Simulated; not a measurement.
# Ru6C2, a composed functional: a self-consistent calculation at fixed positions

Program: an electronic-structure code (development build), plane waves with its own PAW datasets. The cell is a known structure type with other elements put in, at an estimated volume. It was generated, and needn't be a real material.

## Input

Lengths are in Å, energies in eV and positions fractional. Keys for the starting density, mixing and convergence are left out.

```yaml
crystal:
  lattice:
    - [4.82509, 0.0, 0.0]
    - [-2.412545, 4.178657, 0.0]
    - [-2.412545, 1.392886, 4.564039]
  atoms:
    - { symbol: Ru, position: [0.5833, 0.75, 0.75] }
    - { symbol: Ru, position: [0.25, 0.0833, 0.75] }
    - { symbol: Ru, position: [0.9167, 0.4167, 0.75] }
    - { symbol: Ru, position: [0.4167, 0.25, 0.25] }
    - { symbol: Ru, position: [0.75, 0.9167, 0.25] }
    - { symbol: Ru, position: [0.0833, 0.5833, 0.25] }
    - { symbol: C, position: [0.0, 0.0, 0.0] }
    - { symbol: C, position: [0.5, 0.5, 0.5] }
kpoints:
  mp_grid: { grid: [3, 3, 2], shift: [0, 0, 0] }
magnetization:
  spin_polarized: false
scf:
  occupations: { method: gaussian, width: 0.0192 }
hamiltonian:
  pseudopotentials: { kind: paw }
  xc:
    exchange: pbe
    correlation: pbe
    exx: { coeff: 0.175, omega: 0.218 }
basis:
  ecutwfc: 420
```

## Result

The hybrid ran on the mesh above. Its free energy and density were then corrected to a 5×5×4 mesh, by adding the change that a PBE run showed between the two meshes.

- Free energy: -35777.9260 eV per cell, -4472.2407 eV per atom (its zero depends on the PAW datasets)
- Valence electrons: 104
- k-points at the start of the run: 8
- Spin: not polarised

Electrons near each atom are the smooth valence density's integral over a sphere (radii in Å: Ru 1.40, C 1.06). The spheres may overlap, only waves up to 11 Å⁻¹ are summed, and the values aren't ionic charges.

| Atom | Electrons |
|---|---|
| Ru 1 | 15.68 |
| Ru 2 | 15.68 |
| Ru 3 | 15.68 |
| Ru 4 | 15.68 |
| Ru 5 | 15.68 |
| Ru 6 | 15.68 |
| C 7 | 4.58 |
| C 8 | 4.58 |

Long-wave Fourier components of the smooth valence density, as its integral over the cell times exp(-iG·r), in electrons:

| h k l | d, Å | Re | Im |
|---|---|---|---|
| 0 1 1 | 3.567 | 5.35 | 0.00 |
| 1 0 -1 | 3.567 | 5.35 | 0.00 |
| 1 -1 0 | 3.567 | 5.34 | 0.00 |
| 0 1 -1 | 2.648 | 3.93 | 0.00 |
| 1 0 1 | 2.648 | 3.93 | 0.00 |
| 1 -1 -2 | 2.648 | 3.93 | 0.00 |
| 1 1 0 | 2.413 | -19.2 | 0.00 |
| 1 -2 -1 | 2.413 | -19.2 | 0.00 |
| 2 -1 -1 | 2.413 | -19.2 | 0.00 |
| 0 0 2 | 2.282 | -38.9 | 0.00 |
| 1 1 -1 | 2.133 | -33.1 | 0.00 |
| 1 -2 0 | 2.133 | 33.1 | 0.00 |
| 1 -2 -2 | 2.133 | -33.1 | 0.00 |
| 1 1 1 | 2.133 | 33.1 | 0.00 |

This state isn't known to be the ground state.
